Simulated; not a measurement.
# Pb2Sb2O4Mo2, r2SCAN: a self-consistent calculation at fixed positions

Program: an electronic-structure code (development build), plane waves with its own PAW datasets. The cell is a known structure type with other elements put in, at an estimated volume. It was generated, and needn't be a real material.

## Input

Lengths are in Å, energies in eV and positions fractional. Keys for the starting density, mixing and convergence are left out.

```yaml
crystal:
  lattice:
    - [5.36358329, 0.0, 0.0]
    - [2.68179214, -5.86088539, 0.0]
    - [0.0, 0.0, -5.21520686]
  atoms:
    - { symbol: Pb, position: [0.3812, 0.2376, 0.75] }
    - { symbol: Pb, position: [0.6188, 0.7624, 0.25] }
    - { symbol: Sb, position: [0.0795, 0.841, 0.75] }
    - { symbol: Sb, position: [0.9205, 0.159, 0.25] }
    - { symbol: O, position: [0.2183, 0.0, 0.0] }
    - { symbol: O, position: [0.7817, 0.0, 0.5] }
    - { symbol: O, position: [0.7817, 0.0, 0.0] }
    - { symbol: O, position: [0.2183, 0.0, 0.5] }
    - { symbol: Mo, position: [0.7458, 0.5084, 0.75] }
    - { symbol: Mo, position: [0.2542, 0.4916, 0.25] }
kpoints:
  mp_grid: { grid: [4, 3, 4], shift: [0.0, 0.5, 0.0] }
magnetization:
  spin_polarized: false
scf:
  occupations: { method: gaussian, width: 0.1302 }
  lower_state_search: "off"
hamiltonian:
  pseudopotentials: { kind: paw }
  xc: r2scan
basis:
  ecutwfc: 500
```

## Result

- Free energy: -49036.4760 eV per cell, -4903.6476 eV per atom (its zero depends on the PAW datasets)
- Energy extrapolated to zero smearing: -49036.4186 eV per cell
- Valence electrons: 110
- k-points at the start of the run: 21
- Spin: not polarised

Electrons near each atom are the smooth valence density's integral over a sphere (radii in Å: Pb 1.40, Sb 1.40, O 0.95, Mo 1.40). The spheres may overlap, only waves up to 11 Å⁻¹ are summed, and the values aren't ionic charges.

| Atom | Electrons |
|---|---|
| Pb 1 | 12.01 |
| Pb 2 | 12.01 |
| Sb 3 | 13.67 |
| Sb 4 | 13.67 |
| O 5 | 5.86 |
| O 6 | 5.86 |
| O 7 | 5.86 |
| O 8 | 5.86 |
| Mo 9 | 12.32 |
| Mo 10 | 12.32 |

Long-wave Fourier components of the smooth valence density, as its integral over the cell times exp(-iG·r), in electrons:

| h k l | d, Å | Re | Im |
|---|---|---|---|
| 0 1 0 | 5.861 | 13.9 | 0.00 |
| 1 0 0 | 4.877 | 8.63 | 0.00 |
| 1 1 0 | 4.877 | 8.63 | 0.00 |
| 0 1 1 | 3.896 | -0.17 | 0.00 |
| 0 1 -1 | 3.896 | 0.17 | 0.00 |
| 1 1 1 | 3.562 | -3.54 | 0.00 |
| 1 1 -1 | 3.562 | 3.54 | 0.00 |
| 1 0 1 | 3.562 | 3.53 | 0.00 |
| 1 0 -1 | 3.562 | -3.53 | 0.00 |
| 1 2 0 | 3.158 | 16.0 | 0.00 |
| 1 -1 0 | 3.158 | 16.0 | 0.00 |
| 0 2 0 | 2.930 | 10.8 | 0.00 |
| 1 2 1 | 2.701 | -40.0 | 0.00 |
| 1 2 -1 | 2.701 | 40.0 | 0.00 |

This state isn't known to be the ground state.
